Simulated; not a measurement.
# K2LuSi2, a composed functional: a self-consistent calculation at fixed positions

Program: an electronic-structure code (development build), plane waves with its own PAW datasets. The cell is a known structure type with other elements put in, at an estimated volume. It was generated, and needn't be a real material.

## Input

Lengths are in Å, energies in eV and positions fractional. Keys for the starting density, mixing and convergence are left out.

```yaml
crystal:
  lattice:
    - [0.0, 4.725874, 0.0]
    - [4.725874, 0.0, 0.0]
    - [2.362937, 2.362937, -5.491017]
  atoms:
    - { symbol: K, position: [0.75, 0.25, 0.5] }
    - { symbol: K, position: [0.25, 0.75, 0.5] }
    - { symbol: Lu, position: [0.0, 0.0, 0.0] }
    - { symbol: Si, position: [0.375, 0.375, 0.25] }
    - { symbol: Si, position: [0.625, 0.625, 0.75] }
kpoints:
  mp_grid: { grid: [4, 4, 4], shift: [0.0, 0.0, 0.5] }
magnetization:
  spin_polarized: false
scf:
  occupations: { method: fermi_dirac, width: 0.0529 }
  lower_state_search: "off"
hamiltonian:
  pseudopotentials: { kind: paw }
  xc: { exchange: rpw86, correlation: pbe }
basis:
  ecutwfc: 420
```

## Result

- Free energy: -19203.4520 eV per cell, -3840.6904 eV per atom (its zero depends on the PAW datasets)
- Energy extrapolated to zero smearing: -19203.4366 eV per cell
- Valence electrons: 51
- k-points at the start of the run: 11
- Spin: not polarised

Electrons near each atom are the smooth valence density's integral over a sphere (radii in Å: K 1.40, Lu 1.40, Si 1.40). The spheres may overlap, only waves up to 11 Å⁻¹ are summed, and the values aren't ionic charges.

| Atom | Electrons |
|---|---|
| K 1 | 8.18 |
| K 2 | 8.18 |
| Lu 3 | 22.64 |
| Si 4 | 3.14 |
| Si 5 | 3.14 |

Long-wave Fourier components of the smooth valence density, as its integral over the cell times exp(-iG·r), in electrons:

| h k l | d, Å | Re | Im |
|---|---|---|---|
| 0 0 1 | 5.491 | 7.13 | 0.00 |
| 0 1 0 | 4.341 | 17.0 | 0.00 |
| 0 1 1 | 4.341 | 17.0 | 0.00 |
| 1 0 0 | 4.341 | 17.0 | 0.00 |
| 1 0 1 | 4.341 | 17.0 | 0.00 |
| 1 1 1 | 3.342 | 9.92 | 0.00 |
| 1 -1 0 | 3.342 | 9.92 | 0.00 |
| 0 1 2 | 2.894 | 18.2 | 0.00 |
| 0 1 -1 | 2.894 | 18.2 | 0.00 |
| 1 0 2 | 2.894 | 18.2 | 0.00 |
| 1 0 -1 | 2.894 | 18.2 | 0.00 |
| 1 1 0 | 2.855 | 26.1 | 0.00 |
| 1 1 2 | 2.855 | 26.1 | 0.00 |
| 1 -1 1 | 2.855 | 26.1 | 0.00 |

This state isn't known to be the ground state.
